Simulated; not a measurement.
# Tl, a composed functional: a self-consistent calculation at fixed positions

Program: an electronic-structure code (development build), plane waves with its own PAW datasets. The cell is a known structure type with other elements put in, then strained and with its atoms displaced. It was generated, and needn't be a real material.

## Input

Lengths are in Å, energies in eV and positions fractional. Keys for the starting density, mixing and convergence are left out.

```yaml
crystal:
  lattice:
    - [0.006507, 2.353889, 2.340098]
    - [2.361984, 0.026152, 2.320452]
    - [2.444939, 2.417199, -0.056803]
  atoms:
    - { symbol: Tl, position: [0.003615, 0.02449, 0.983235] }
kpoints:
  mp_grid: { grid: [7, 7, 6], shift: [0.0, 0.5, 0.5] }
magnetization:
  spin_polarized: false
scf:
  occupations: { method: fermi_dirac }
  lower_state_search: "off"
hamiltonian:
  pseudopotentials: { kind: paw }
  xc: { exchange: { rpw86: 0.32, slater: 0.68 }, correlation: vwn5 }
basis:
  ecutwfc: 420
```

## Result

- Free energy: -11299.7669 eV per cell, -11299.7669 eV per atom (its zero depends on the PAW datasets)
- Energy extrapolated to zero smearing: -11299.7597 eV per cell
- Valence electrons: 13
- k-points at the start of the run: 147
- Spin: not polarised

Electrons near each atom are the smooth valence density's integral over a sphere (radii in Å: Tl 1.40). The spheres may overlap, only waves up to 11 Å⁻¹ are summed, and the values aren't ionic charges.

| Atom | Electrons |
|---|---|
| Tl 1 | 11.30 |

Long-wave Fourier components of the smooth valence density, as its integral over the cell times exp(-iG·r), in electrons:

| h k l | d, Å | Re | Im |
|---|---|---|---|
| 0 0 1 | 2.822 | 6.40 | 0.68 |
| 1 1 1 | 2.734 | 6.18 | -0.44 |
| 1 0 0 | 2.725 | 6.17 | -0.14 |
| 0 1 0 | 2.695 | 6.00 | -0.93 |
| 0 1 1 | 2.398 | 5.16 | -0.25 |
| 1 0 1 | 2.371 | 5.06 | 0.42 |
| 1 1 0 | 2.358 | 4.95 | -0.88 |
| 1 1 2 | 1.718 | 2.73 | 0.09 |
| 1 0 -1 | 1.708 | 2.67 | -0.34 |
| 0 1 -1 | 1.684 | 2.51 | -0.67 |
| 2 1 1 | 1.659 | 2.49 | -0.23 |
| 1 -1 0 | 1.656 | 2.47 | 0.33 |
| 1 2 1 | 1.655 | 2.42 | -0.56 |
| 0 1 2 | 1.472 | 1.78 | 0.10 |

This state isn't known to be the ground state.
